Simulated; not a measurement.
# Sb12Ir4, PBEsol: a self-consistent calculation at fixed positions

Program: an electronic-structure code (development build), plane waves with its own PAW datasets. The cell is disordered. It was generated, and needn't be a real material.

## Input

Lengths are in Å, energies in eV and positions fractional. Keys for the starting density, mixing and convergence are left out.

```yaml
crystal:
  lattice:
    - [6.200157, 1.314233, -0.861952]
    - [-1.179824, 7.096908, -0.026944]
    - [0.003861, 0.210401, 8.703244]
  atoms:
    - { symbol: Sb, position: [0.501543, 0.723762, 0.299686] }
    - { symbol: Sb, position: [0.562579, 0.880555, 0.985137] }
    - { symbol: Sb, position: [0.18235, 0.091689, 0.834754] }
    - { symbol: Sb, position: [0.300814, 0.806779, 0.624156] }
    - { symbol: Sb, position: [0.265691, 0.414664, 0.394704] }
    - { symbol: Sb, position: [0.804804, 0.374704, 0.25683] }
    - { symbol: Sb, position: [0.498061, 0.143763, 0.605618] }
    - { symbol: Sb, position: [0.139731, 0.364578, 0.070287] }
    - { symbol: Sb, position: [0.471765, 0.119449, 0.236582] }
    - { symbol: Sb, position: [0.970052, 0.001246, 0.138806] }
    - { symbol: Sb, position: [0.861296, 0.819161, 0.760183] }
    - { symbol: Sb, position: [0.63001, 0.518145, 0.609269] }
    - { symbol: Ir, position: [0.936408, 0.683009, 0.445296] }
    - { symbol: Ir, position: [0.393129, 0.531364, 0.870844] }
    - { symbol: Ir, position: [0.909807, 0.080456, 0.496832] }
    - { symbol: Ir, position: [0.756826, 0.26372, 0.881899] }
kpoints:
  mp_grid: { grid: [3, 3, 2], shift: [0.5, 0.0, 0.5] }
magnetization:
  spin_polarized: false
scf:
  occupations: { method: fermi_dirac, width: 0.0419 }
  lower_state_search: "off"
hamiltonian:
  pseudopotentials: { kind: paw }
  xc: pbesol
basis:
  ecutwfc: 420
```

## Result

- Free energy: -124082.0769 eV per cell, -7755.1298 eV per atom (its zero depends on the PAW datasets)
- Energy extrapolated to zero smearing: -124082.0456 eV per cell
- Valence electrons: 248
- k-points at the start of the run: 9
- Spin: not polarised

Electrons near each atom are the smooth valence density's integral over a sphere (radii in Å: Sb 1.40, Ir 1.40). The spheres may overlap, only waves up to 11 Å⁻¹ are summed, and the values aren't ionic charges.

| Atom | Electrons |
|---|---|
| Sb 1 | 13.09 |
| Sb 2 | 13.11 |
| Sb 3 | 13.10 |
| Sb 4 | 13.15 |
| Sb 5 | 13.18 |
| Sb 6 | 13.10 |
| Sb 7 | 13.14 |
| Sb 8 | 13.20 |
| Sb 9 | 13.15 |
| Sb 10 | 13.00 |
| Sb 11 | 13.03 |
| Sb 12 | 13.17 |
| Ir 13 | 15.77 |
| Ir 14 | 15.66 |
| Ir 15 | 15.62 |
| Ir 16 | 15.66 |

Long-wave Fourier components of the smooth valence density, as the integral over the cell of the density times exp(-iG·r), in electrons:

| h k l | d, Å | Re | Im |
|---|---|---|---|
| 0 0 1 | 8.630 | -11.1 | 4.86 |
| 0 1 0 | 7.185 | 8.21 | -10.6 |
| 1 0 0 | 6.335 | -10.4 | 9.15 |
| 0 1 1 | 5.594 | -2.72 | -9.81 |
| 1 0 -1 | 5.458 | -3.55 | 3.47 |
| 0 1 -1 | 5.452 | 18.9 | -25.3 |
| 1 1 0 | 4.867 | 12.2 | -0.92 |
| 1 0 1 | 4.816 | -1.50 | -13.9 |
| 1 -1 0 | 4.644 | 12.3 | 12.5 |
| 1 1 -1 | 4.398 | -3.00 | -33.6 |
| 0 0 2 | 4.315 | -0.38 | 11.7 |
| 1 -1 -1 | 4.296 | -14.7 | 16.5 |
| 1 1 1 | 4.097 | -6.40 | 8.62 |
| 1 -1 1 | 3.910 | 15.1 | 36.1 |

This state isn't known to be the ground state.
